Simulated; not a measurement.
# AlSrSi, HSE06: a self-consistent calculation at fixed positions

Program: an electronic-structure code (development build), plane waves with its own PAW datasets. The cell is a known structure type with other elements put in, at an estimated volume. It was generated, and needn't be a real material.

## Input

Lengths are in Å, energies in eV and positions fractional. Keys for the starting density, mixing and convergence are left out.

```yaml
crystal:
  lattice:
    - [0.0, 3.341226, 3.341226]
    - [3.341226, 0.0, 3.341226]
    - [3.341226, 3.341226, 0.0]
  atoms:
    - { symbol: Al, position: [0.0, 0.0, 0.0] }
    - { symbol: Sr, position: [0.5, 0.5, 0.5] }
    - { symbol: Si, position: [0.25, 0.25, 0.25] }
kpoints:
  mp_grid: { grid: [3, 3, 3], shift: [0, 0, 0] }
magnetization:
  spin_polarized: false
scf:
  occupations: { method: fermi_dirac, width: 0.0881 }
hamiltonian:
  pseudopotentials: { kind: paw }
  xc: hse06
basis:
  ecutwfc: 420
```

## Result

The hybrid ran on the mesh above. Its free energy and density were then corrected to a 5×5×5 mesh, by adding the change that a PBE run showed between the two meshes.

- Free energy: -4720.8876 eV per cell, -1573.6292 eV per atom (its zero depends on the PAW datasets)
- Valence electrons: 17
- k-points at the start of the run: 4
- Spin: not polarised

Electrons near each atom are the smooth valence density's integral over a sphere (radii in Å: Al 1.40, Sr 1.40, Si 1.40). The spheres may overlap, only waves up to 11 Å⁻¹ are summed, and the values aren't ionic charges.

| Atom | Electrons |
|---|---|
| Al 1 | 1.83 |
| Sr 2 | 8.18 |
| Si 3 | 3.21 |

Long-wave Fourier components of the smooth valence density, as the integral over the cell of the density times exp(-iG·r), in electrons:

| h k l | d, Å | Re | Im |
|---|---|---|---|
| 0 0 1 | 3.858 | -4.90 | -1.87 |
| 0 1 0 | 3.858 | -4.90 | -1.87 |
| 1 0 0 | 3.858 | -4.90 | -1.87 |
| 1 1 1 | 3.858 | -4.90 | 1.87 |
| 0 1 1 | 3.341 | 4.44 | 0.00 |
| 1 0 1 | 3.341 | 4.44 | 0.00 |
| 1 1 0 | 3.341 | 4.44 | 0.00 |
| 0 1 -1 | 2.363 | 3.62 | 0.00 |
| 1 0 -1 | 2.363 | 3.62 | 0.00 |
| 1 1 2 | 2.363 | 3.62 | 0.00 |
| 1 2 1 | 2.363 | 3.62 | 0.00 |
| 1 -1 0 | 2.363 | 3.62 | 0.00 |
| 2 1 1 | 2.363 | 3.62 | 0.00 |
| 0 1 2 | 2.015 | -2.54 | -0.06 |

This state isn't known to be the ground state.
